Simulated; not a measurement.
# Rh4Eu2, PBE: a self-consistent calculation at fixed positions

Program: an electronic-structure code (development build), plane waves with its own PAW datasets. The cell is strained, with displaced atoms. It was generated, and needn't be a real material.

## Input

Lengths are in Å, energies in eV and positions fractional. Keys for the starting density, mixing and convergence are left out.

```yaml
crystal:
  lattice:
    - [-0.00729, 3.902299, 3.926409]
    - [3.778963, -0.006351, 3.92547]
    - [3.608689, 3.731087, 0.163922]
  atoms:
    - { symbol: Rh, position: [0.618884, 0.604089, 0.651125], spin: 1, spin_axis: [0.69487, 0.71844, 0.03156] }
    - { symbol: Rh, position: [0.097175, 0.61833, 0.642983], spin: 1, spin_axis: [0.69487, 0.71844, 0.03156] }
    - { symbol: Rh, position: [0.651402, 0.618945, 0.08795], spin: 1, spin_axis: [0.69487, 0.71844, 0.03156] }
    - { symbol: Rh, position: [0.62433, 0.114045, 0.662746], spin: 1, spin_axis: [0.69487, 0.71844, 0.03156] }
    - { symbol: Eu, position: [0.976752, 0.99408, 0.054655], spin: 7, spin_axis: [0.69487, 0.71844, 0.03156] }
    - { symbol: Eu, position: [0.254806, 0.252814, 0.259568], spin: 7, spin_axis: [0.69487, 0.71844, 0.03156] }
kpoints:
  mp_grid: { grid: [4, 4, 4], shift: [0.0, 0.5, 0.5] }
magnetization:
  noncollinear: true
  spin_orbit: false
scf:
  occupations: { method: fermi_dirac }
hamiltonian:
  pseudopotentials: { kind: paw }
  xc: pbe
basis:
  ecutwfc: 420
```

## Result

- Free energy: -43146.5829 eV per cell, -7191.0972 eV per atom (its zero depends on the PAW datasets)
- Energy extrapolated to zero smearing: -43146.4013 eV per cell
- Valence electrons: 102
- k-points at the start of the run: 32
- Spin: spinor wavefunctions
- Total spin moment of the cell: about (8.8, 9.1, 0.4) μB

Electrons near each atom are the smooth valence density's integral over a sphere (radii in Å: Rh 1.40, Eu 1.40). The spheres may overlap, only waves up to 11 Å⁻¹ are summed, and the values aren't ionic charges. The spin moments are the program's own, under a smooth weight round each atom that overlaps its neighbours', so an atom can show some of a neighbour's spin and they needn't add up to the total.

| Atom | Electrons | Spin moment (x, y, z), μB |
|---|---|---|
| Rh 1 | 16.40 | -0.13, -0.13, -0.01 |
| Rh 2 | 16.46 | -0.13, -0.14, -0.01 |
| Rh 3 | 16.56 | -0.16, -0.16, -0.01 |
| Rh 4 | 16.39 | -0.11, -0.11, -0.01 |
| Eu 5 | 14.94 | 4.33, 4.48, 0.20 |
| Eu 6 | 14.92 | 4.33, 4.48, 0.20 |

Long-wave Fourier components of the smooth valence density, as its integral over the cell times exp(-iG·r), in electrons:

| h k l | d, Å | Re | Im |
|---|---|---|---|
| 0 1 0 | 4.441 | -8.11 | 5.59 |
| 1 0 0 | 4.436 | -4.24 | 11.3 |
| 1 1 1 | 4.423 | -4.74 | -8.81 |
| 0 0 1 | 4.176 | -0.81 | 9.12 |
| 1 1 0 | 3.838 | -3.30 | 2.67 |
| 1 0 1 | 3.814 | -6.33 | -0.87 |
| 0 1 1 | 3.692 | -3.01 | -3.16 |
| 2 1 1 | 2.768 | 18.0 | -6.75 |
| 1 2 1 | 2.722 | 17.3 | 0.22 |
| 1 -1 0 | 2.720 | 17.3 | -2.72 |
| 0 1 -1 | 2.647 | 16.5 | 6.76 |
| 1 0 -1 | 2.603 | 16.3 | 9.30 |
| 1 1 2 | 2.590 | 15.4 | -10.8 |
| 2 2 1 | 2.353 | 20.3 | -16.1 |

This state isn't known to be the ground state.
